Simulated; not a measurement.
# Nb4B8Co4, PBE: a self-consistent calculation at fixed positions

Program: an electronic-structure code (development build), plane waves with its own PAW datasets. The cell is disordered. It was generated, and needn't be a real material.

## Input

Lengths are in Å, energies in eV and positions fractional. Keys for the starting density, mixing and convergence are left out.

```yaml
crystal:
  lattice:
    - [5.830479, 0.603764, -0.290775]
    - [-0.205389, 5.303996, -0.426315]
    - [0.014858, 0.243034, 5.477177]
  atoms:
    - { symbol: Nb, position: [0.248484, 0.502647, 0.368204] }
    - { symbol: Nb, position: [0.669031, 0.663216, 0.274916] }
    - { symbol: Nb, position: [0.92093, 0.273192, 0.596344] }
    - { symbol: Nb, position: [0.009666, 0.631952, 0.947984] }
    - { symbol: B, position: [0.330388, 0.90272, 0.31295] }
    - { symbol: B, position: [0.456771, 0.537291, 0.795844] }
    - { symbol: B, position: [0.362912, 0.778665, 0.010454] }
    - { symbol: B, position: [0.968868, 0.909283, 0.343019] }
    - { symbol: B, position: [0.529791, 0.806157, 0.637281] }
    - { symbol: B, position: [0.822961, 0.869545, 0.618278] }
    - { symbol: B, position: [0.270603, 0.229283, 0.79598] }
    - { symbol: B, position: [0.529826, 0.312126, 0.087615] }
    - { symbol: Co, position: [0.115954, 0.128614, 0.101826] }
    - { symbol: Co, position: [0.529684, 0.150216, 0.485937] }
    - { symbol: Co, position: [0.187611, 0.889356, 0.643857] }
    - { symbol: Co, position: [0.75616, 0.033961, 0.96149] }
kpoints:
  mp_grid: { grid: [3, 4, 4], shift: [0.0, 0.5, 0.0] }
magnetization:
  spin_polarized: false
scf:
  occupations: { method: fermi_dirac }
  lower_state_search: "off"
hamiltonian:
  pseudopotentials: { kind: paw }
  xc: pbe
basis:
  ecutwfc: 420
```

## Result

- Free energy: -39956.1530 eV per cell, -2497.2596 eV per atom (its zero depends on the PAW datasets)
- Energy extrapolated to zero smearing: -39955.9604 eV per cell
- Valence electrons: 144
- k-points at the start of the run: 24
- Spin: not polarised

Electrons near each atom are the smooth valence density's integral over a sphere (radii in Å: Nb 1.40, B 1.15, Co 1.39). The spheres may overlap, only waves up to 11 Å⁻¹ are summed, and the values aren't ionic charges.

| Atom | Electrons |
|---|---|
| Nb 1 | 11.76 |
| Nb 2 | 11.83 |
| Nb 3 | 11.73 |
| Nb 4 | 11.68 |
| B 5 | 3.30 |
| B 6 | 2.86 |
| B 7 | 3.08 |
| B 8 | 3.16 |
| B 9 | 3.21 |
| B 10 | 3.30 |
| B 11 | 2.88 |
| B 12 | 2.73 |
| Co 13 | 17.29 |
| Co 14 | 17.22 |
| Co 15 | 17.78 |
| Co 16 | 17.05 |

Long-wave Fourier components of the smooth valence density, as its integral over the cell times exp(-iG·r), in electrons:

| h k l | d, Å | Re | Im |
|---|---|---|---|
| 1 0 0 | 5.851 | 11.3 | -6.69 |
| 0 0 1 | 5.475 | -4.77 | -1.25 |
| 0 1 0 | 5.310 | 26.0 | -5.57 |
| 1 0 -1 | 4.080 | 18.6 | 1.22 |
| 1 1 0 | 4.069 | 5.90 | 5.36 |
| 1 0 1 | 3.920 | 18.7 | 17.7 |
| 0 1 -1 | 3.876 | 7.72 | -7.65 |
| 1 -1 0 | 3.808 | -1.99 | 1.57 |
| 0 1 1 | 3.750 | 1.51 | 13.9 |
| 1 1 -1 | 3.352 | 1.71 | -10.5 |
| 1 1 1 | 3.186 | -5.84 | 11.6 |
| 1 -1 -1 | 3.129 | 9.73 | 32.3 |
| 1 -1 1 | 3.123 | 22.3 | -3.63 |
| 2 0 0 | 2.925 | -6.26 | -21.8 |

This state isn't known to be the ground state.
